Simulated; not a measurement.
# Ge5V2, r2SCAN with spin-orbit coupling: a self-consistent calculation at fixed positions

Program: an electronic-structure code (development build), plane waves with its own PAW datasets. The cell is a crystal's, with a point defect. It was generated, and needn't be a real material.

## Input

Lengths are in Å, energies in eV and positions fractional. Keys for the starting density, mixing and convergence are left out.

```yaml
crystal:
  lattice:
    - [5.004003, -0.032969, -0.069492]
    - [-0.032969, 4.911513, 0.078207]
    - [-0.069492, 0.078207, 4.656522]
  atoms:
    - { symbol: Ge, position: [0.221581, 0.00496, 0.487628] }
    - { symbol: Ge, position: [0.490998, 0.77235, 0.968147] }
    - { symbol: Ge, position: [0.48854, 0.257853, 0.988198] }
    - { symbol: Ge, position: [0.998424, 0.52596, 0.749338] }
    - { symbol: Ge, position: [0.963867, 0.486624, 0.24501] }
    - { symbol: V, position: [0.001549, 0.982854, 0.007094] }
    - { symbol: V, position: [0.491111, 0.462558, 0.515968] }
kpoints:
  mp_grid: { grid: [4, 4, 4], shift: [0.5, 0.0, 0.0] }
magnetization:
  noncollinear: true
  spin_orbit: true
scf:
  occupations: { method: fermi_dirac, width: 0.011 }
hamiltonian:
  pseudopotentials: { kind: paw_fr }
  xc: r2scan
basis:
  ecutwfc: 500
```

## Result

- Free energy: -27329.8005 eV per cell, -3904.2572 eV per atom (its zero depends on the PAW datasets)
- Energy extrapolated to zero smearing: -27329.7992 eV per cell
- Valence electrons: 96
- k-points at the start of the run: 32
- Spin: spinor wavefunctions, with every site's spin moment under 0.01 μB

Electrons near each atom are the smooth valence density's integral over a sphere (radii in Å: Ge 1.40, V 1.40). The spheres may overlap, only waves up to 11 Å⁻¹ are summed, and the values aren't ionic charges.

| Atom | Electrons |
|---|---|
| Ge 1 | 13.03 |
| Ge 2 | 13.15 |
| Ge 3 | 13.25 |
| Ge 4 | 13.26 |
| Ge 5 | 13.24 |
| V 6 | 12.22 |
| V 7 | 12.20 |

Long-wave Fourier components of the smooth valence density, as its integral over the cell times exp(-iG·r), in electrons:

| h k l | d, Å | Re | Im |
|---|---|---|---|
| 1 0 0 | 5.002 | 1.87 | -11.3 |
| 0 1 0 | 4.909 | -10.3 | -0.89 |
| 0 0 1 | 4.653 | 11.8 | 2.90 |
| 1 -1 0 | 3.526 | -1.00 | -16.6 |
| 1 1 0 | 3.482 | -1.91 | -8.32 |
| 1 0 -1 | 3.457 | -5.55 | 13.4 |
| 0 1 1 | 3.433 | 4.45 | 1.36 |
| 1 0 1 | 3.360 | -2.26 | 5.19 |
| 0 1 -1 | 3.324 | 11.4 | 4.86 |
| 1 -1 -1 | 2.871 | -1.34 | 9.21 |
| 1 1 1 | 2.792 | -6.24 | 7.49 |
| 1 1 -1 | 2.784 | 1.84 | 7.88 |
| 1 -1 1 | 2.753 | -4.20 | 9.12 |
| 2 0 0 | 2.501 | 39.9 | 3.78 |

A later search on this cell and these settings reached a state 81 meV per atom lower, so the state above isn't the ground state.
